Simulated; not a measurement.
# Ta, PBE: a self-consistent calculation at fixed positions

Program: an electronic-structure code (development build), plane waves with its own PAW datasets. The system is an isolated atom, molecule or cluster in a periodic box.

## Input

Lengths are in Å, energies in eV and positions fractional. Keys for the starting density, mixing and convergence are left out.

```yaml
crystal:
  lattice:
    - [9.268801, 0.0, 0.0]
    - [0.0, 6.769728, 0.0]
    - [0.0, 0.0, 7.050371]
  atoms:
    - { symbol: Ta, position: [0.223914, 0.992578, 0.483663] }
kpoints:
  mp_grid: { grid: [1, 1, 1], shift: [0.0, 0.0, 0.0] }
magnetization:
  spin_polarized: false
scf:
  occupations: { method: fermi_dirac }
  lower_state_search: "off"
hamiltonian:
  pseudopotentials: { kind: paw }
  xc: pbe
basis:
  ecutwfc: 420
```

## Result

- Free energy: -9923.3208 eV per cell, -9923.3208 eV per atom (its zero depends on the PAW datasets)
- Energy extrapolated to zero smearing: -9923.0250 eV per cell
- Valence electrons: 13
- k-points at the start of the run: 1
- Spin: not polarised

Electrons near each atom are the smooth valence density's integral over a sphere (radii in Å: Ta 1.40). The spheres may overlap, only waves up to 11 Å⁻¹ are summed, and the values aren't ionic charges.

| Atom | Electrons |
|---|---|
| Ta 1 | 10.68 |

Long-wave Fourier components of the smooth valence density, as its integral over the cell times exp(-iG·r), in electrons:

| h k l | d, Å | Re | Im |
|---|---|---|---|
| 1 0 0 | 9.269 | 1.93 | -11.7 |
| 0 0 1 | 7.050 | -11.0 | -1.14 |
| 0 1 0 | 6.770 | 10.9 | 0.51 |
| 1 0 1 | 5.612 | -2.69 | 9.87 |
| 1 0 -1 | 5.612 | -0.63 | 10.2 |
| 1 1 0 | 5.467 | 2.11 | -9.88 |
| 1 -1 0 | 5.467 | 1.18 | -10.0 |
| 0 1 1 | 4.883 | -9.43 | -1.42 |
| 0 1 -1 | 4.883 | -9.51 | 0.53 |
| 2 0 0 | 4.634 | -8.84 | -3.01 |
| 1 1 1 | 4.320 | -2.73 | 8.44 |
| 1 1 -1 | 4.320 | -0.95 | 8.82 |
| 1 -1 1 | 4.320 | -1.93 | 8.65 |
| 1 -1 -1 | 4.320 | -0.13 | 8.87 |

This state isn't known to be the ground state.
